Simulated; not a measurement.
# O2Co2, r2SCAN0: a self-consistent calculation at fixed positions

Program: an electronic-structure code (development build), plane waves with its own PAW datasets. The cell is strained, with displaced atoms. It was generated, and needn't be a real material.

## Input

Lengths are in Å, energies in eV and positions fractional. Keys for the starting density, mixing and convergence are left out.

```yaml
crystal:
  lattice:
    - [-2.103367, -0.000852, 2.099472]
    - [2.102485, 0.00319, 2.098589]
    - [0.004042, 4.190725, 0.002337]
  atoms:
    - { symbol: O, position: [0.024609, 0.039299, 0.495972] }
    - { symbol: O, position: [0.493812, 0.479016, 0.995106] }
    - { symbol: Co, position: [0.008503, 0.030897, 0.01053] }
    - { symbol: Co, position: [0.499971, 0.499548, 0.497189] }
kpoints:
  mp_grid: { grid: [4, 4, 3], shift: [0, 0, 0] }
magnetization:
  spin_polarized: false
scf:
  occupations: { method: fermi_dirac }
hamiltonian:
  pseudopotentials: { kind: paw }
  xc: r2scan0
basis:
  ecutwfc: 500
```

## Result

The hybrid ran on the mesh above. Its free energy and density were then corrected to a 6×6×4 mesh, by adding the change that an r2SCAN run showed between the two meshes.

- Free energy: -11390.2863 eV per cell, -2847.5716 eV per atom (its zero depends on the PAW datasets)
- Valence electrons: 46
- k-points at the start of the run: 26
- Spin: not polarised

Electrons near each atom are the smooth valence density's integral over a sphere (radii in Å: O 0.95, Co 1.39). The spheres may overlap, only waves up to 11 Å⁻¹ are summed, and the values aren't ionic charges.

| Atom | Electrons |
|---|---|
| O 1 | 5.74 |
| O 2 | 5.74 |
| Co 3 | 16.76 |
| Co 4 | 16.73 |

Long-wave Fourier components of the smooth valence density, as its integral over the cell times exp(-iG·r), in electrons:

| h k l | d, Å | Re | Im |
|---|---|---|---|
| 0 0 1 | 4.191 | -0.03 | -1.17 |
| 1 0 0 | 2.972 | -0.07 | -1.54 |
| 0 1 0 | 2.971 | -0.34 | -4.16 |
| 0 1 1 | 2.426 | 14.5 | -2.42 |
| 1 0 -1 | 2.425 | 14.8 | 0.62 |
| 1 0 1 | 2.424 | 14.7 | -0.89 |
| 0 1 -1 | 2.421 | 14.8 | -0.94 |
| 1 -1 0 | 2.103 | 26.5 | 1.40 |
| 1 1 0 | 2.099 | 26.0 | -3.12 |
| 0 0 2 | 2.095 | 26.2 | -0.61 |
| 1 -1 -1 | 1.881 | -0.04 | 1.57 |
| 1 -1 1 | 1.878 | 0.17 | 0.07 |
| 1 1 1 | 1.878 | -0.48 | -1.45 |
| 1 1 -1 | 1.876 | -0.10 | 0.00 |

This state isn't known to be the ground state.
